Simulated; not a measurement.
# SnOYb3, PBE: a self-consistent calculation at fixed positions

Program: an electronic-structure code (development build), plane waves with its own PAW datasets. The cell is strained, with displaced atoms. It was generated, and needn't be a real material.

## Input

Lengths are in Å, energies in eV and positions fractional. Keys for the starting density, mixing and convergence are left out.

```yaml
crystal:
  lattice:
    - [4.907373, -0.003039, 0.011208]
    - [-0.003039, 4.882791, 0.003011]
    - [0.011208, 0.003011, 4.90672]
  atoms:
    - { symbol: Sn, position: [0.948542, 0.020001, 0.990978] }
    - { symbol: O, position: [0.505074, 0.535646, 0.515166] }
    - { symbol: Yb, position: [0.040168, 0.521523, 0.563061] }
    - { symbol: Yb, position: [0.566208, 0.97826, 0.518518] }
    - { symbol: Yb, position: [0.503898, 0.520716, 0.031951] }
kpoints:
  mp_grid: { grid: [4, 4, 4], shift: [0.0, 0.5, 0.0] }
magnetization:
  spin_polarized: false
scf:
  occupations: { method: fermi_dirac }
  lower_state_search: "off"
hamiltonian:
  pseudopotentials: { kind: paw }
  xc: pbe
basis:
  ecutwfc: 420
```

## Result

- Free energy: -47981.3195 eV per cell, -9596.2639 eV per atom (its zero depends on the PAW datasets)
- Energy extrapolated to zero smearing: -47981.2434 eV per cell
- Valence electrons: 92
- k-points at the start of the run: 32
- Spin: not polarised

Electrons near each atom are the smooth valence density's integral over a sphere (radii in Å: Sn 1.40, O 0.95, Yb 1.40). The spheres may overlap, only waves up to 11 Å⁻¹ are summed, and the values aren't ionic charges.

| Atom | Electrons |
|---|---|
| Sn 1 | 12.34 |
| O 2 | 5.67 |
| Yb 3 | 22.12 |
| Yb 4 | 22.19 |
| Yb 5 | 22.09 |

Long-wave Fourier components of the smooth valence density, as its integral over the cell times exp(-iG·r), in electrons:

| h k l | d, Å | Re | Im |
|---|---|---|---|
| 1 0 0 | 4.907 | -13.9 | 7.41 |
| 0 0 1 | 4.907 | -13.1 | 7.33 |
| 0 1 0 | 4.883 | -14.2 | 7.96 |
| 1 0 1 | 3.478 | -2.84 | 8.53 |
| 1 -1 0 | 3.463 | -2.06 | 18.2 |
| 0 1 1 | 3.463 | -5.49 | -5.77 |
| 1 0 -1 | 3.462 | -4.39 | -8.18 |
| 1 1 0 | 3.459 | -2.28 | 9.44 |
| 0 1 -1 | 3.459 | -3.92 | -3.43 |
| 1 -1 1 | 2.833 | 44.5 | -15.9 |
| 1 1 1 | 2.833 | 44.2 | -19.5 |
| 1 -1 -1 | 2.826 | 47.7 | 4.14 |
| 1 1 -1 | 2.822 | 50.7 | 0.07 |
| 2 0 0 | 2.454 | 45.9 | -14.5 |

This state isn't known to be the ground state.
